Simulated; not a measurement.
# GeSnF5, PBE: a self-consistent calculation at fixed positions

Program: an electronic-structure code (development build), plane waves with its own PAW datasets. The cell is a crystal's, with a point defect. It was generated, and needn't be a real material.

## Input

Lengths are in Å, energies in eV and positions fractional. Keys for the starting density, mixing and convergence are left out.

```yaml
crystal:
  lattice:
    - [4.6096, 0.026169, 0.015941]
    - [-0.617217, 4.690176, -0.103839]
    - [-0.631756, -0.864981, 4.734959]
  atoms:
    - { symbol: Ge, position: [0.997581, 0.968888, 0.922966] }
    - { symbol: Sn, position: [0.501825, 0.546005, 0.493111] }
    - { symbol: F, position: [0.073662, 0.725824, 0.646641] }
    - { symbol: F, position: [0.746636, 0.078612, 0.764904] }
    - { symbol: F, position: [0.24833, 0.255138, 0.96419] }
    - { symbol: F, position: [0.255504, 0.925675, 0.249412] }
    - { symbol: F, position: [0.931963, 0.264168, 0.270867] }
kpoints:
  mp_grid: { grid: [4, 4, 4], shift: [0.5, 0.0, 0.0] }
magnetization:
  spin_polarized: false
scf:
  occupations: { method: fermi_dirac }
  lower_state_search: "off"
hamiltonian:
  pseudopotentials: { kind: paw }
  xc: pbe
basis:
  ecutwfc: 420
```

## Result

- Free energy: -14357.6455 eV per cell, -2051.0922 eV per atom (its zero depends on the PAW datasets)
- Energy extrapolated to zero smearing: -14357.5997 eV per cell
- Valence electrons: 63
- k-points at the start of the run: 32
- Spin: not polarised

Electrons near each atom are the smooth valence density's integral over a sphere (radii in Å: Ge 1.40, Sn 1.40, F 0.96). The spheres may overlap, only waves up to 11 Å⁻¹ are summed, and the values aren't ionic charges.

| Atom | Electrons |
|---|---|
| Ge 1 | 16.63 |
| Sn 2 | 11.82 |
| F 3 | 6.81 |
| F 4 | 6.98 |
| F 5 | 6.87 |
| F 6 | 6.69 |
| F 7 | 6.68 |

Long-wave Fourier components of the smooth valence density, as its integral over the cell times exp(-iG·r), in electrons:

| h k l | d, Å | Re | Im |
|---|---|---|---|
| 0 0 1 | 4.717 | 1.73 | 4.83 |
| 0 1 0 | 4.600 | 10.5 | -1.41 |
| 1 0 0 | 4.519 | 12.0 | -6.15 |
| 0 1 -1 | 3.682 | 23.5 | -14.4 |
| 1 0 -1 | 3.548 | 20.3 | -7.96 |
| 1 -1 0 | 3.500 | 12.6 | 1.17 |
| 1 0 1 | 3.038 | 7.33 | 0.11 |
| 0 1 1 | 3.006 | 12.5 | -4.45 |
| 1 1 0 | 3.004 | 19.7 | -0.40 |
| 1 -1 1 | 2.856 | 7.29 | 4.38 |
| 1 1 -1 | 2.853 | 13.9 | -0.12 |
| 1 -1 -1 | 2.768 | 8.04 | -6.17 |
| 0 0 2 | 2.359 | 0.23 | 6.96 |
| 1 1 1 | 2.302 | -21.2 | 3.95 |

This state isn't known to be the ground state.
